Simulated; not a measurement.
# CaAu2Ge2, PBE: a self-consistent calculation at fixed positions

Program: an electronic-structure code (development build), plane waves with its own PAW datasets. The cell is strained, with displaced atoms. It was generated, and needn't be a real material.

## Input

Lengths are in Å, energies in eV and positions fractional. Keys for the starting density, mixing and convergence are left out.

```yaml
crystal:
  lattice:
    - [-0.013845, 4.451133, -0.003301]
    - [4.486037, -0.013845, -0.002431]
    - [2.238904, 2.222455, -5.13918]
  atoms:
    - { symbol: Ca, position: [0.973066, 0.000163, 0.001051] }
    - { symbol: Au, position: [0.723692, 0.242994, 0.517296] }
    - { symbol: Au, position: [0.212885, 0.725819, 0.523461] }
    - { symbol: Ge, position: [0.374919, 0.37841, 0.26279] }
    - { symbol: Ge, position: [0.618027, 0.623359, 0.782072] }
kpoints:
  mp_grid: { grid: [5, 5, 4], shift: [0.5, 0.0, 0.5] }
magnetization:
  spin_polarized: false
scf:
  occupations: { method: fermi_dirac }
  lower_state_search: "off"
hamiltonian:
  pseudopotentials: { kind: paw }
  xc: pbe
basis:
  ecutwfc: 420
```

## Result

- Free energy: -36707.5278 eV per cell, -7341.5056 eV per atom (its zero depends on the PAW datasets)
- Energy extrapolated to zero smearing: -36707.4974 eV per cell
- Valence electrons: 76
- k-points at the start of the run: 50
- Spin: not polarised

Electrons near each atom are the smooth valence density's integral over a sphere (radii in Å: Ca 1.40, Au 1.40, Ge 1.40). The spheres may overlap, only waves up to 11 Å⁻¹ are summed, and the values aren't ionic charges.

| Atom | Electrons |
|---|---|
| Ca 1 | 8.35 |
| Au 2 | 17.99 |
| Au 3 | 17.99 |
| Ge 4 | 13.13 |
| Ge 5 | 13.13 |

Long-wave Fourier components of the smooth valence density, as its integral over the cell times exp(-iG·r), in electrons:

| h k l | d, Å | Re | Im |
|---|---|---|---|
| 0 0 1 | 5.136 | -22.4 | 3.82 |
| 0 1 1 | 4.113 | -8.45 | 2.34 |
| 0 1 0 | 4.109 | -10.7 | -0.08 |
| 1 0 1 | 4.086 | -9.93 | 3.05 |
| 1 0 0 | 4.082 | -8.39 | 1.00 |
| 1 -1 0 | 3.170 | 1.21 | -0.95 |
| 1 1 1 | 3.150 | 1.36 | -5.66 |
| 0 1 2 | 2.723 | 15.7 | -3.24 |
| 0 1 -1 | 2.720 | 18.3 | 1.97 |
| 1 0 2 | 2.716 | 16.0 | -2.13 |
| 1 0 -1 | 2.712 | 15.5 | 2.42 |
| 1 -1 1 | 2.698 | 27.1 | 0.16 |
| 1 -1 -1 | 2.697 | 26.7 | 5.91 |
| 1 1 2 | 2.687 | 27.4 | 1.28 |

This state isn't known to be the ground state.
